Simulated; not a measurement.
# PaNa3F8, r2SCAN: a self-consistent calculation at fixed positions

Program: an electronic-structure code (development build), plane waves with its own PAW datasets. The cell is a known structure type with other elements put in, at an estimated volume, with no exact symmetry. It was generated, and needn't be a real material.

## Input

Lengths are in Å, energies in eV and positions fractional. Keys for the starting density, mixing and convergence are left out.

```yaml
crystal:
  lattice:
    - [0.03786627, 5.69999253, 0.05090734]
    - [5.45253369, 0.03786627, -0.07262454]
    - [2.81759313, 2.81818528, -5.45079309]
  atoms:
    - { symbol: Pa, position: [0.961352, 0.985899, 0.016593] }
    - { symbol: Na, position: [0.26017, 0.750761, 0.501315] }
    - { symbol: Na, position: [0.785142, 0.284842, 0.485423] }
    - { symbol: Na, position: [0.542903, 0.527841, 0.986053] }
    - { symbol: F, position: [0.310028, 0.323411, 0.780826] }
    - { symbol: F, position: [0.316939, 0.865281, 0.777717] }
    - { symbol: F, position: [0.915768, 0.927724, 0.704358] }
    - { symbol: F, position: [0.845806, 0.3832, 0.787322] }
    - { symbol: F, position: [0.678702, 0.088462, 0.253829] }
    - { symbol: F, position: [0.648979, 0.655309, 0.226079] }
    - { symbol: F, position: [0.150262, 0.583055, 0.235012] }
    - { symbol: F, position: [0.088485, 0.084744, 0.287954] }
kpoints:
  mp_grid: { grid: [4, 4, 4], shift: [0.5, 0.0, 0.5] }
magnetization:
  spin_polarized: false
scf:
  occupations: { method: fermi_dirac }
  lower_state_search: "off"
hamiltonian:
  pseudopotentials: { kind: paw }
  xc: r2scan
basis:
  ecutwfc: 500
```

## Result

- Free energy: -24619.3247 eV per cell, -2051.6104 eV per atom (its zero depends on the PAW datasets)
- Energy extrapolated to zero smearing: -24619.3247 eV per cell
- Valence electrons: 96
- k-points at the start of the run: 32
- Spin: not polarised

Electrons near each atom are the smooth valence density's integral over a sphere (radii in Å: Pa 1.40, Na 1.40, F 0.96). The spheres may overlap, only waves up to 11 Å⁻¹ are summed, and the values aren't ionic charges.

| Atom | Electrons |
|---|---|
| Pa 1 | 9.69 |
| Na 2 | 8.32 |
| Na 3 | 8.41 |
| Na 4 | 8.40 |
| F 5 | 6.73 |
| F 6 | 6.72 |
| F 7 | 6.72 |
| F 8 | 6.74 |
| F 9 | 6.80 |
| F 10 | 6.80 |
| F 11 | 6.71 |
| F 12 | 6.71 |

Long-wave Fourier components of the smooth valence density, as its integral over the cell times exp(-iG·r), in electrons:

| h k l | d, Å | Re | Im |
|---|---|---|---|
| 0 0 1 | 5.438 | 2.80 | -1.17 |
| 1 0 0 | 5.087 | 9.03 | 2.73 |
| 1 0 1 | 5.010 | 2.67 | 3.01 |
| 0 1 1 | 4.926 | 0.48 | 0.98 |
| 0 1 0 | 4.821 | 3.09 | 1.67 |
| 1 1 1 | 3.967 | 0.30 | 1.68 |
| 1 -1 0 | 3.912 | 1.07 | 4.44 |
| 1 -1 -1 | 3.225 | 14.2 | -0.38 |
| 1 1 2 | 3.215 | 29.5 | -3.17 |
| 1 1 0 | 3.195 | 27.3 | -5.58 |
| 1 -1 1 | 3.128 | 29.2 | -0.98 |
| 1 0 -1 | 3.085 | -11.2 | 2.39 |
| 0 1 2 | 3.057 | 1.69 | -0.35 |
| 1 0 2 | 3.033 | -2.33 | 1.44 |

This state isn't known to be the ground state.
